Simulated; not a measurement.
# O3CrCe, PBEsol: a self-consistent calculation at fixed positions

Program: an electronic-structure code (development build), plane waves with its own PAW datasets. The cell is strained, with displaced atoms. It was generated, and needn't be a real material.

## Input

Lengths are in Å, energies in eV and positions fractional. Keys for the starting density, mixing and convergence are left out.

```yaml
crystal:
  lattice:
    - [3.945608, 0.018913, -0.013738]
    - [0.018913, 3.950119, 0.005774]
    - [-0.013738, 0.005774, 3.968636]
  atoms:
    - { symbol: O, position: [0.491992, 0.491379, 0.998214] }
    - { symbol: O, position: [0.000399, 0.506502, 0.502663] }
    - { symbol: O, position: [0.506314, 0.005157, 0.499046] }
    - { symbol: Cr, position: [0.500378, 0.506148, 0.486939], spin: 3.0 }
    - { symbol: Ce, position: [0.997345, 0.996538, 0.991217], spin: 1.0 }
kpoints:
  mp_grid: { grid: [5, 5, 5], shift: [0.0, 0.0, 0.0] }
magnetization:
  spin_polarized: true
scf:
  occupations: { method: fermi_dirac }
hamiltonian:
  pseudopotentials: { kind: paw }
  xc: pbesol
basis:
  ecutwfc: 420
```

## Result

- Free energy: -11521.7366 eV per cell, -2304.3473 eV per atom (its zero depends on the PAW datasets)
- Energy extrapolated to zero smearing: -11521.6186 eV per cell
- Valence electrons: 44
- k-points at the start of the run: 63
- Spin: collinear
- Total spin moment of the cell: about 4.0 μB

Electrons near each atom are the smooth valence density's integral over a sphere (radii in Å: O 0.95, Cr 1.40, Ce 1.40). The spheres may overlap, only waves up to 11 Å⁻¹ are summed, and the values aren't ionic charges. The spin moments are the program's own, from other spheres that don't overlap.

| Atom | Electrons | Spin moment, μB |
|---|---|---|
| O 1 | 5.66 | 0.01 |
| O 2 | 5.66 | 0.02 |
| O 3 | 5.66 | 0.02 |
| Cr 4 | 14.22 | 2.24 |
| Ce 5 | 9.16 | 1.02 |

Long-wave Fourier components of the smooth valence density, as its integral over the cell times exp(-iG·r), in electrons:

| h k l | d, Å | Re | Im |
|---|---|---|---|
| 0 0 1 | 3.969 | -9.27 | -0.40 |
| 0 1 0 | 3.950 | -9.28 | 0.33 |
| 1 0 0 | 3.945 | -9.28 | 0.07 |
| 1 0 -1 | 2.808 | 8.64 | -1.35 |
| 1 1 0 | 2.805 | 8.65 | 0.74 |
| 0 1 1 | 2.804 | 8.65 | 0.29 |
| 0 1 -1 | 2.796 | 8.57 | -1.34 |
| 1 0 1 | 2.788 | 8.57 | 0.68 |
| 1 -1 0 | 2.778 | 8.56 | 0.15 |
| 1 1 -1 | 2.294 | 5.73 | 0.86 |
| 1 1 1 | 2.288 | 5.62 | -0.12 |
| 1 -1 -1 | 2.283 | 5.64 | 0.29 |
| 1 -1 1 | 2.268 | 5.61 | -0.68 |
| 0 0 2 | 1.984 | 16.8 | 1.24 |

This state isn't known to be the ground state. An open f shell has many self-consistent states, and a run often ends in a higher one.
